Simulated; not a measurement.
# Pr2Fe2Si4, PBE: a self-consistent calculation at fixed positions

Program: an electronic-structure code (development build), plane waves with its own PAW datasets. The cell matches entry 1008440 of the Crystallography Open Database, at 1.047 times its volume per atom.

## Input

Lengths are in Å, energies in eV and positions fractional. Keys for the starting density, mixing and convergence are left out.

```yaml
crystal:
  lattice:
    - [2.0831934, 8.65162456, 0.0]
    - [2.0831934, -8.65162456, 0.0]
    - [0.0, 0.0, -4.07804275]
  atoms:
    - { symbol: Pr, position: [0.1044, 0.8956, 0.75], spin: 2.0 }
    - { symbol: Pr, position: [0.8956, 0.1044, 0.25], spin: 2.0 }
    - { symbol: Fe, position: [0.7509, 0.2491, 0.75], spin: 4.0 }
    - { symbol: Fe, position: [0.2491, 0.7509, 0.25], spin: 4.0 }
    - { symbol: Si, position: [0.4646, 0.5354, 0.75] }
    - { symbol: Si, position: [0.5354, 0.4646, 0.25] }
    - { symbol: Si, position: [0.3195, 0.6805, 0.75] }
    - { symbol: Si, position: [0.6805, 0.3195, 0.25] }
kpoints:
  mp_grid: { grid: [5, 5, 5], shift: [0.5, 0.5, 0.0] }
magnetization:
  spin_polarized: true
scf:
  occupations: { method: gaussian, width: 0.2411 }
hamiltonian:
  pseudopotentials: { kind: paw }
  xc: pbe
basis:
  ecutwfc: 420
```

## Result

- Free energy: -25378.3813 eV per cell, -3172.2977 eV per atom (its zero depends on the PAW datasets)
- Energy extrapolated to zero smearing: -25378.1744 eV per cell
- Valence electrons: 74
- k-points at the start of the run: 27
- Spin: collinear
- Total spin moment of the cell: about 2.9 μB

Electrons near each atom are the smooth valence density's integral over a sphere (radii in Å: Pr 1.40, Fe 1.40, Si 1.40). The spheres may overlap, only waves up to 11 Å⁻¹ are summed, and the values aren't ionic charges. The spin moments are the program's own, from other spheres that don't overlap.

| Atom | Electrons | Spin moment, μB |
|---|---|---|
| Pr 1 | 10.44 | 2.04 |
| Pr 2 | 10.44 | 2.04 |
| Fe 3 | 15.83 | -0.81 |
| Fe 4 | 15.83 | -0.81 |
| Si 5 | 3.51 | -0.01 |
| Si 6 | 3.51 | -0.01 |
| Si 7 | 3.62 | 0.03 |
| Si 8 | 3.62 | 0.03 |

Long-wave Fourier components of the smooth valence density, as its integral over the cell times exp(-iG·r), in electrons:

| h k l | d, Å | Re | Im |
|---|---|---|---|
| 1 -1 0 | 8.652 | -22.9 | 0.00 |
| 2 -2 0 | 4.326 | 14.5 | 0.00 |
| 0 1 0 | 4.051 | 7.13 | 0.00 |
| 1 0 0 | 4.051 | 7.13 | 0.00 |
| 1 -1 1 | 3.689 | 9.50 | 0.00 |
| 1 -1 -1 | 3.689 | -9.50 | 0.00 |
| 1 -2 0 | 3.377 | -4.92 | 0.00 |
| 2 -1 0 | 3.377 | -4.92 | 0.00 |
| 2 -2 1 | 2.967 | 6.34 | 0.00 |
| 2 -2 -1 | 2.967 | -6.34 | 0.00 |
| 3 -3 0 | 2.884 | -27.5 | 0.00 |
| 0 1 1 | 2.874 | 13.9 | 0.00 |
| 0 1 -1 | 2.874 | -13.9 | 0.00 |
| 1 0 1 | 2.874 | -13.9 | 0.00 |

This state isn't known to be the ground state. An open f shell has many self-consistent states, and a run often ends in a higher one.
